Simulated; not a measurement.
# Cr2S4Li2, PBE: a self-consistent calculation at fixed positions

Program: an electronic-structure code (development build), plane waves with its own PAW datasets. The cell is strained, with displaced atoms. It was generated, and needn't be a real material.

## Input

Lengths are in Å, energies in eV and positions fractional. Keys for the starting density, mixing and convergence are left out.

```yaml
crystal:
  lattice:
    - [5.134854, 2.967985, -0.006203]
    - [-1.708784, 2.963076, 0.006764]
    - [-0.011293, 0.007085, 5.950868]
  atoms:
    - { symbol: Cr, position: [0.01977, 0.028607, 0.005871] }
    - { symbol: Cr, position: [0.462399, 0.503912, 0.01649] }
    - { symbol: S, position: [0.113771, 0.544564, 0.176044] }
    - { symbol: S, position: [0.661952, 0.988538, 0.177343] }
    - { symbol: S, position: [0.292474, 0.053052, 0.798039] }
    - { symbol: S, position: [0.840244, 0.41288, 0.796268] }
    - { symbol: Li, position: [0.07161, 0.955535, 0.566917] }
    - { symbol: Li, position: [0.4957, 0.531731, 0.499891] }
kpoints:
  mp_grid: { grid: [3, 5, 3], shift: [0.0, 0.5, 0.0] }
magnetization:
  spin_polarized: false
scf:
  occupations: { method: fermi_dirac }
  lower_state_search: "off"
hamiltonian:
  pseudopotentials: { kind: paw }
  xc: pbe
basis:
  ecutwfc: 420
```

## Result

- Free energy: -10776.3736 eV per cell, -1347.0467 eV per atom (its zero depends on the PAW datasets)
- Energy extrapolated to zero smearing: -10776.2613 eV per cell
- Valence electrons: 58
- k-points at the start of the run: 23
- Spin: not polarised

Electrons near each atom are the smooth valence density's integral over a sphere (radii in Å: Cr 1.40, S 1.32, Li 1.40). The spheres may overlap, only waves up to 11 Å⁻¹ are summed, and the values aren't ionic charges.

| Atom | Electrons |
|---|---|
| Cr 1 | 14.86 |
| Cr 2 | 13.79 |
| S 3 | 5.87 |
| S 4 | 5.51 |
| S 5 | 5.82 |
| S 6 | 5.51 |
| Li 7 | 3.32 |
| Li 8 | 2.55 |

Long-wave Fourier components of the smooth valence density, as the integral over the cell of the density times exp(-iG·r), in electrons:

| h k l | d, Å | Re | Im |
|---|---|---|---|
| 0 0 1 | 5.951 | 27.2 | -0.10 |
| 1 0 0 | 5.931 | 2.49 | -5.19 |
| 1 0 -1 | 4.205 | 0.13 | -4.77 |
| 1 0 1 | 4.196 | 2.61 | -1.11 |
| 0 1 0 | 3.421 | 0.28 | -2.28 |
| 0 0 2 | 2.975 | 13.9 | -5.26 |
| 0 1 1 | 2.971 | 2.91 | -0.96 |
| 2 0 0 | 2.965 | 16.2 | -0.67 |
| 1 1 0 | 2.964 | 17.2 | -1.99 |
| 1 -1 0 | 2.962 | 15.8 | 1.74 |
| 0 1 -1 | 2.960 | -2.47 | -4.03 |
| 1 0 -2 | 2.662 | -0.39 | -3.40 |
| 1 0 2 | 2.657 | -1.64 | -3.80 |
| 2 0 -1 | 2.656 | 17.7 | 4.64 |

This state isn't known to be the ground state. Spin polarisation was switched off, and a magnetic state may lie much lower.
